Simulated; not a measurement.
# Li4Sm4O8, PBE: a self-consistent calculation at fixed positions

Program: an electronic-structure code (development build), plane waves with its own PAW datasets. The cell is a known structure type with other elements put in, then strained and with its atoms displaced. It was generated, and needn't be a real material.

## Input

Lengths are in Å, energies in eV and positions fractional. Keys for the starting density, mixing and convergence are left out.

```yaml
crystal:
  lattice:
    - [6.34524, 0.008555, -0.002638]
    - [0.008493, 6.285943, 0.004762]
    - [-3.142222, 1.1e-05, 5.608669]
  atoms:
    - { symbol: Li, position: [0.258183, 0.632208, 0.993212] }
    - { symbol: Li, position: [0.733053, 0.127447, 0.503231] }
    - { symbol: Li, position: [0.771232, 0.354406, 0.009584] }
    - { symbol: Li, position: [0.235787, 0.87404, 0.488125] }
    - { symbol: Sm, position: [0.233082, 0.091602, 0.97868] }
    - { symbol: Sm, position: [0.749899, 0.617124, 0.502338] }
    - { symbol: Sm, position: [0.730853, 0.908865, 0.999557] }
    - { symbol: Sm, position: [0.299343, 0.382791, 0.505866] }
    - { symbol: O, position: [0.952854, 0.15537, 0.151445] }
    - { symbol: O, position: [0.018659, 0.629597, 0.310502] }
    - { symbol: O, position: [0.986736, 0.826415, 0.775799] }
    - { symbol: O, position: [0.980373, 0.363847, 0.703973] }
    - { symbol: O, position: [0.427987, 0.106166, 0.709851] }
    - { symbol: O, position: [0.545201, 0.58592, 0.727666] }
    - { symbol: O, position: [0.540985, 0.894437, 0.217559] }
    - { symbol: O, position: [0.440724, 0.422899, 0.2577] }
kpoints:
  mp_grid: { grid: [3, 3, 3], shift: [0.5, 0.0, 0.5] }
magnetization:
  spin_polarized: false
scf:
  occupations: { method: fermi_dirac }
  lower_state_search: "off"
hamiltonian:
  pseudopotentials: { kind: paw }
  xc: pbe
basis:
  ecutwfc: 420
```

## Result

- Free energy: -38339.0298 eV per cell, -2396.1894 eV per atom (its zero depends on the PAW datasets)
- Energy extrapolated to zero smearing: -38337.6336 eV per cell
- Valence electrons: 124
- k-points at the start of the run: 14
- Spin: not polarised

Electrons near each atom are the smooth valence density's integral over a sphere (radii in Å: Li 1.40, Sm 1.40, O 0.95). The spheres may overlap, only waves up to 11 Å⁻¹ are summed, and the values aren't ionic charges.

| Atom | Electrons |
|---|---|
| Li 1 | 2.98 |
| Li 2 | 2.72 |
| Li 3 | 3.76 |
| Li 4 | 2.97 |
| Sm 5 | 13.85 |
| Sm 6 | 14.04 |
| Sm 7 | 14.03 |
| Sm 8 | 14.24 |
| O 9 | 5.75 |
| O 10 | 5.60 |
| O 11 | 5.69 |
| O 12 | 5.63 |
| O 13 | 5.70 |
| O 14 | 5.71 |
| O 15 | 5.69 |
| O 16 | 5.68 |

Long-wave Fourier components of the smooth valence density, as its integral over the cell times exp(-iG·r), in electrons:

| h k l | d, Å | Re | Im |
|---|---|---|---|
| 0 1 0 | 6.286 | -0.01 | 0.26 |
| 0 0 1 | 5.607 | -0.94 | 3.25 |
| 1 0 0 | 5.534 | -2.80 | 1.23 |
| 1 0 -1 | 5.511 | 3.80 | -0.26 |
| 0 1 1 | 4.188 | 36.2 | 0.07 |
| 0 1 -1 | 4.181 | 33.4 | -1.96 |
| 1 1 0 | 4.160 | -21.1 | 1.21 |
| 1 -1 0 | 4.147 | 23.8 | -0.20 |
| 1 1 -1 | 4.147 | -1.74 | -2.97 |
| 1 -1 -1 | 4.141 | -12.3 | 5.54 |
| 1 0 1 | 3.228 | 5.45 | 2.61 |
| 1 0 -2 | 3.214 | -4.06 | -2.10 |
| 2 0 -1 | 3.173 | -0.96 | -6.69 |
| 0 2 0 | 3.143 | 10.2 | -0.90 |

This state isn't known to be the ground state.
